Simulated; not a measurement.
# Ga3SiErMo2, r2SCAN: a self-consistent calculation at fixed positions

Program: an electronic-structure code (development build), plane waves with its own PAW datasets. The cell is a crystal's, with a point defect. It was generated, and needn't be a real material.

## Input

Lengths are in Å, energies in eV and positions fractional. Keys for the starting density, mixing and convergence are left out.

```yaml
crystal:
  lattice:
    - [-0.045348, 0.013754, 5.150356]
    - [3.273327, -3.288868, 2.538021]
    - [3.331785, 3.301978, -2.595041]
  atoms:
    - { symbol: Ga, position: [0.329916, 0.968545, 0.647472] }
    - { symbol: Ga, position: [0.234004, 0.37969, 0.934088] }
    - { symbol: Si, position: [0.651092, 0.921423, 0.344511] }
    - { symbol: Ga, position: [0.760147, 0.55327, 0.047813] }
    - { symbol: Er, position: [0.041534, 0.031566, 0.02619] }
    - { symbol: Mo, position: [0.817068, 0.437599, 0.531449] }
    - { symbol: Mo, position: [0.251583, 0.527122, 0.47048] }
kpoints:
  mp_grid: { grid: [5, 4, 4], shift: [0.0, 0.5, 0.5] }
magnetization:
  spin_polarized: false
scf:
  occupations: { method: fermi_dirac, width: 0.0359 }
  lower_state_search: standard
hamiltonian:
  pseudopotentials: { kind: paw }
  xc: r2scan
basis:
  ecutwfc: 500
```

## Result

- Free energy: -34039.0061 eV per cell, -4862.7152 eV per atom (its zero depends on the PAW datasets)
- Energy extrapolated to zero smearing: -34038.9624 eV per cell
- Valence electrons: 93
- k-points at the start of the run: 40
- Spin: not polarised

Electrons near each atom are the smooth valence density's integral over a sphere (radii in Å: Ga 1.40, Si 1.40, Er 1.40, Mo 1.40). The spheres may overlap, only waves up to 11 Å⁻¹ are summed, and the values aren't ionic charges.

| Atom | Electrons |
|---|---|
| Ga 1 | 12.50 |
| Ga 2 | 12.87 |
| Si 3 | 3.64 |
| Ga 4 | 12.80 |
| Er 5 | 20.28 |
| Mo 6 | 13.12 |
| Mo 7 | 12.87 |

Long-wave Fourier components of the smooth valence density, as its integral over the cell times exp(-iG·r), in electrons:

| h k l | d, Å | Re | Im |
|---|---|---|---|
| 0 0 1 | 4.679 | 9.23 | 5.08 |
| 0 1 0 | 4.661 | -8.40 | -6.49 |
| 1 0 -1 | 4.096 | 6.12 | 6.23 |
| 1 0 0 | 4.072 | 16.2 | -12.9 |
| 1 1 -1 | 4.051 | -0.17 | 1.04 |
| 1 1 0 | 4.027 | -0.10 | -19.7 |
| 0 1 -1 | 3.302 | 6.45 | -9.63 |
| 0 1 1 | 3.302 | 12.6 | -1.99 |
| 1 0 -2 | 2.580 | 9.64 | 0.63 |
| 1 -1 -1 | 2.579 | 26.0 | 4.87 |
| 2 1 -1 | 2.575 | 22.9 | 1.57 |
| 1 -1 0 | 2.573 | 9.01 | -6.08 |
| 1 1 -2 | 2.569 | 28.8 | -1.89 |
| 1 0 1 | 2.562 | 22.7 | -2.47 |

This state isn't known to be the ground state.
